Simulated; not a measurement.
# PbSr2GdF8, PBE: a self-consistent calculation at fixed positions

Program: an electronic-structure code (development build), plane waves with its own PAW datasets. The cell is a crystal's, with a point defect. It was generated, and needn't be a real material.

## Input

Lengths are in Å, energies in eV and positions fractional. Keys for the starting density, mixing and convergence are left out.

```yaml
crystal:
  lattice:
    - [0.017605, 5.807709, -0.0084]
    - [5.741614, 0.017605, -0.004332]
    - [2.883928, 2.921031, -5.825209]
  atoms:
    - { symbol: Pb, position: [0.988274, 0.997279, 0.00057] }
    - { symbol: Sr, position: [0.238141, 0.758586, 0.500905] }
    - { symbol: Sr, position: [0.74903, 0.23654, 0.518603] }
    - { symbol: Gd, position: [0.499053, 0.500041, 0.00264] }
    - { symbol: F, position: [0.356326, 0.352151, 0.765245] }
    - { symbol: F, position: [0.337592, 0.880049, 0.774199] }
    - { symbol: F, position: [0.876527, 0.884851, 0.76554] }
    - { symbol: F, position: [0.888786, 0.358554, 0.772534] }
    - { symbol: F, position: [0.640405, 0.118055, 0.234317] }
    - { symbol: F, position: [0.654661, 0.660685, 0.221514] }
    - { symbol: F, position: [0.115474, 0.647939, 0.239027] }
    - { symbol: F, position: [0.118765, 0.108054, 0.237064] }
kpoints:
  mp_grid: { grid: [4, 4, 3], shift: [0.5, 0.5, 0.0] }
magnetization:
  spin_polarized: false
scf:
  occupations: { method: fermi_dirac }
  lower_state_search: "off"
hamiltonian:
  pseudopotentials: { kind: paw }
  xc: pbe
basis:
  ecutwfc: 420
```

## Result

- Free energy: -34804.5577 eV per cell, -2900.3798 eV per atom (its zero depends on the PAW datasets)
- Energy extrapolated to zero smearing: -34804.1135 eV per cell
- Valence electrons: 108
- k-points at the start of the run: 24
- Spin: not polarised

Electrons near each atom are the smooth valence density's integral over a sphere (radii in Å: Pb 1.40, Sr 1.40, Gd 1.40, F 0.96). The spheres may overlap, only waves up to 11 Å⁻¹ are summed, and the values aren't ionic charges.

| Atom | Electrons |
|---|---|
| Pb 1 | 12.04 |
| Sr 2 | 8.03 |
| Sr 3 | 8.01 |
| Gd 4 | 15.83 |
| F 5 | 6.71 |
| F 6 | 6.72 |
| F 7 | 6.74 |
| F 8 | 6.73 |
| F 9 | 6.72 |
| F 10 | 6.73 |
| F 11 | 6.72 |
| F 12 | 6.72 |

Long-wave Fourier components of the smooth valence density, as its integral over the cell times exp(-iG·r), in electrons:

| h k l | d, Å | Re | Im |
|---|---|---|---|
| 0 0 1 | 5.819 | 17.3 | 0.59 |
| 1 0 1 | 5.202 | -1.49 | 1.71 |
| 1 0 0 | 5.191 | 0.93 | 0.43 |
| 0 1 1 | 5.152 | 0.17 | -0.11 |
| 0 1 0 | 5.146 | 1.55 | 0.94 |
| 1 1 1 | 4.096 | 10.6 | 0.52 |
| 1 -1 0 | 4.071 | 10.7 | -0.57 |
| 1 1 2 | 3.354 | 31.2 | -0.58 |
| 1 1 0 | 3.344 | 30.0 | 1.80 |
| 1 -1 1 | 3.337 | 30.0 | 0.18 |
| 1 -1 -1 | 3.334 | 30.6 | 1.31 |
| 1 0 2 | 3.230 | -3.63 | 2.19 |
| 1 0 -1 | 3.221 | -6.25 | 0.59 |
| 0 1 2 | 3.216 | -6.16 | 0.50 |

This state isn't known to be the ground state.
